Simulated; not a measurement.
# AlB2Fe2, PBE: a self-consistent calculation at fixed positions

Program: an electronic-structure code (development build), plane waves with its own PAW datasets. The cell is strained, with displaced atoms. It was generated, and needn't be a real material.

## Input

Lengths are in Å, energies in eV and positions fractional. Keys for the starting density, mixing and convergence are left out.

```yaml
crystal:
  lattice:
    - [2.954763, -0.003486, -0.002079]
    - [1.483969, -5.60816, -0.020274]
    - [0.002045, -0.010013, -2.919898]
  atoms:
    - { symbol: Al, position: [0.9475, 0.001182, 0.021426] }
    - { symbol: B, position: [0.232969, 0.568119, 0.019201] }
    - { symbol: B, position: [0.791087, 0.413631, 0.009059] }
    - { symbol: Fe, position: [0.36629, 0.306783, 0.446554] }
    - { symbol: Fe, position: [0.671614, 0.680337, 0.539635] }
kpoints:
  mp_grid: { grid: [6, 3, 6], shift: [0.0, 0.5, 0.5] }
magnetization:
  spin_polarized: false
scf:
  occupations: { method: fermi_dirac }
  lower_state_search: "off"
hamiltonian:
  pseudopotentials: { kind: paw }
  xc: pbe
basis:
  ecutwfc: 420
```

## Result

- Free energy: -9811.5819 eV per cell, -1962.3164 eV per atom (its zero depends on the PAW datasets)
- Energy extrapolated to zero smearing: -9811.4954 eV per cell
- Valence electrons: 41
- k-points at the start of the run: 54
- Spin: not polarised

Electrons near each atom are the smooth valence density's integral over a sphere (radii in Å: Al 1.40, B 1.15, Fe 1.40). The spheres may overlap, only waves up to 11 Å⁻¹ are summed, and the values aren't ionic charges.

| Atom | Electrons |
|---|---|
| Al 1 | 2.28 |
| B 2 | 3.57 |
| B 3 | 3.59 |
| Fe 4 | 16.61 |
| Fe 5 | 16.43 |

Long-wave Fourier components of the smooth valence density, as its integral over the cell times exp(-iG·r), in electrons:

| h k l | d, Å | Re | Im |
|---|---|---|---|
| 0 1 0 | 5.606 | -13.5 | -0.71 |
| 0 0 1 | 2.920 | -18.5 | -1.30 |
| 1 1 0 | 2.859 | -10.7 | 1.09 |
| 1 0 0 | 2.856 | -11.9 | 1.66 |
| 0 2 0 | 2.803 | -13.6 | -1.09 |
| 0 1 1 | 2.597 | 0.37 | 0.21 |
| 0 1 -1 | 2.582 | 11.6 | -0.32 |
| 1 2 0 | 2.321 | 17.7 | -0.77 |
| 1 -1 0 | 2.315 | 17.4 | -2.83 |
| 1 1 1 | 2.046 | 13.2 | -0.53 |
| 1 0 -1 | 2.042 | 13.4 | -2.23 |
| 1 0 1 | 2.041 | 5.32 | -0.43 |
| 1 1 -1 | 2.040 | 4.65 | -0.57 |
| 0 2 1 | 2.029 | 15.3 | 1.88 |

This state isn't known to be the ground state.
